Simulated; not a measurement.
# Bi2O2I2, PBE: a self-consistent calculation at fixed positions

Program: an electronic-structure code (development build), plane waves with its own PAW datasets. The cell is strained, with displaced atoms. It was generated, and needn't be a real material.

## Input

Lengths are in Å, energies in eV and positions fractional. Keys for the starting density, mixing and convergence are left out.

```yaml
crystal:
  lattice:
    - [4.000175, 0.034751, -0.011232]
    - [0.034751, 4.049783, 0.015156]
    - [-0.025601, 0.034546, 9.074238]
  atoms:
    - { symbol: Bi, position: [0.993166, 0.53318, 0.134288] }
    - { symbol: Bi, position: [0.513993, 0.010393, 0.8827] }
    - { symbol: O, position: [0.907641, 0.984906, 0.03181] }
    - { symbol: O, position: [0.462453, 0.491803, 0.989719] }
    - { symbol: I, position: [0.998604, 0.459429, 0.63225] }
    - { symbol: I, position: [0.497209, 0.089545, 0.306969] }
kpoints:
  mp_grid: { grid: [5, 5, 2], shift: [0.0, 0.5, 0.5] }
magnetization:
  spin_polarized: false
scf:
  occupations: { method: fermi_dirac, width: 0.0224 }
  lower_state_search: "off"
hamiltonian:
  pseudopotentials: { kind: paw }
  xc: pbe
basis:
  ecutwfc: 420
```

## Result

- Free energy: -40953.0973 eV per cell, -6825.5162 eV per atom (its zero depends on the PAW datasets)
- Energy extrapolated to zero smearing: -40953.0973 eV per cell
- Valence electrons: 76
- k-points at the start of the run: 25
- Spin: not polarised

Electrons near each atom are the smooth valence density's integral over a sphere (radii in Å: Bi 1.40, O 0.95, I 1.40). The spheres may overlap, only waves up to 11 Å⁻¹ are summed, and the values aren't ionic charges.

| Atom | Electrons |
|---|---|
| Bi 1 | 12.75 |
| Bi 2 | 12.74 |
| O 3 | 5.75 |
| O 4 | 5.67 |
| I 5 | 15.06 |
| I 6 | 15.15 |

Long-wave Fourier components of the smooth valence density, as its integral over the cell times exp(-iG·r), in electrons:

| h k l | d, Å | Re | Im |
|---|---|---|---|
| 0 0 1 | 9.074 | 14.4 | -4.91 |
| 0 0 2 | 4.537 | -1.34 | -6.00 |
| 0 1 0 | 4.049 | -1.36 | -8.22 |
| 1 0 0 | 4.000 | -0.69 | 2.78 |
| 0 1 1 | 3.708 | 3.16 | -0.72 |
| 0 1 -1 | 3.687 | 6.70 | 11.2 |
| 1 0 -1 | 3.668 | -5.40 | -3.00 |
| 1 0 1 | 3.652 | -5.12 | 7.72 |
| 0 1 2 | 3.033 | -0.96 | 33.0 |
| 0 0 3 | 3.025 | 13.9 | 11.1 |
| 0 1 -2 | 3.010 | -7.49 | -24.2 |
| 1 0 -2 | 3.009 | 3.15 | 35.7 |
| 1 0 2 | 2.992 | 5.18 | -32.8 |
| 1 1 0 | 2.870 | -24.8 | 8.81 |

This state isn't known to be the ground state.
